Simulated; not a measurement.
# Bi4Pt6S4, a composed functional: a self-consistent calculation at fixed positions

Program: an electronic-structure code (development build), plane waves with its own PAW datasets. The cell is strained, with displaced atoms. It was generated, and needn't be a real material.

## Input

Lengths are in Å, energies in eV and positions fractional. Keys for the starting density, mixing and convergence are left out.

```yaml
crystal:
  lattice:
    - [-4.105892, 4.093032, 3.967571]
    - [4.012076, -4.24323, 4.023952]
    - [4.167906, 4.305244, -4.117769]
  atoms:
    - { symbol: Bi, position: [0.505069, 0.996072, 0.492275] }
    - { symbol: Bi, position: [0.021678, 0.023641, 0.023149] }
    - { symbol: Bi, position: [0.002266, 0.484101, 0.502443] }
    - { symbol: Bi, position: [0.484605, 0.49443, 0.992299] }
    - { symbol: Pt, position: [0.25396, 0.536687, 0.287679] }
    - { symbol: Pt, position: [0.751142, 0.955364, 0.219634] }
    - { symbol: Pt, position: [0.282526, 0.251872, 0.536811] }
    - { symbol: Pt, position: [0.219907, 0.746668, 0.962342] }
    - { symbol: Pt, position: [0.53764, 0.284312, 0.246391] }
    - { symbol: Pt, position: [0.961685, 0.213201, 0.74809] }
    - { symbol: S, position: [0.95336, 0.50186, 0.002681] }
    - { symbol: S, position: [0.984678, 0.921772, 0.477485] }
    - { symbol: S, position: [0.543205, 0.545723, 0.551964] }
    - { symbol: S, position: [0.500538, 0.997452, 0.940829] }
kpoints:
  mp_grid: { grid: [3, 3, 3], shift: [0.5, 0.5, 0.5] }
magnetization:
  spin_polarized: false
scf:
  occupations: { method: fermi_dirac }
  lower_state_search: "off"
hamiltonian:
  pseudopotentials: { kind: paw }
  xc:
    exchange: { pbe: { weight: 1.0, kappa: 0.611, mu: 0.2525 } }
    correlation: pbe
basis:
  ecutwfc: 420
```

## Result

- Free energy: -128770.3958 eV per cell, -9197.8854 eV per atom (its zero depends on the PAW datasets)
- Energy extrapolated to zero smearing: -128770.3382 eV per cell
- Valence electrons: 192
- k-points at the start of the run: 14
- Spin: not polarised

Electrons near each atom are the smooth valence density's integral over a sphere (radii in Å: Bi 1.40, Pt 1.40, S 1.32). The spheres may overlap, only waves up to 11 Å⁻¹ are summed, and the values aren't ionic charges.

| Atom | Electrons |
|---|---|
| Bi 1 | 12.92 |
| Bi 2 | 12.87 |
| Bi 3 | 12.90 |
| Bi 4 | 12.92 |
| Pt 5 | 17.33 |
| Pt 6 | 17.31 |
| Pt 7 | 17.40 |
| Pt 8 | 17.38 |
| Pt 9 | 17.27 |
| Pt 10 | 17.27 |
| S 11 | 5.75 |
| S 12 | 5.68 |
| S 13 | 5.80 |
| S 14 | 5.67 |

Long-wave Fourier components of the smooth valence density, as its integral over the cell times exp(-iG·r), in electrons:

| h k l | d, Å | Re | Im |
|---|---|---|---|
| 0 0 1 | 5.900 | -0.72 | -22.3 |
| 0 1 -1 | 5.894 | -1.51 | 22.0 |
| 1 -1 0 | 5.816 | 0.63 | 24.4 |
| 1 0 -1 | 5.780 | -1.58 | -21.6 |
| 1 0 0 | 5.683 | -0.62 | -22.5 |
| 0 1 0 | 5.649 | -0.91 | -21.7 |
| 1 -1 1 | 4.197 | 1.36 | -3.77 |
| 1 -1 -1 | 4.089 | 2.58 | 0.78 |
| 1 1 -1 | 3.993 | 2.34 | -1.47 |
| 0 1 -2 | 3.456 | 10.4 | 25.2 |
| 1 0 -2 | 3.403 | -9.54 | -25.5 |
| 1 -2 1 | 3.395 | -8.76 | -27.1 |
| 1 1 -2 | 3.373 | -8.80 | -26.8 |
| 1 0 1 | 3.344 | 9.12 | 22.4 |

This state isn't known to be the ground state.
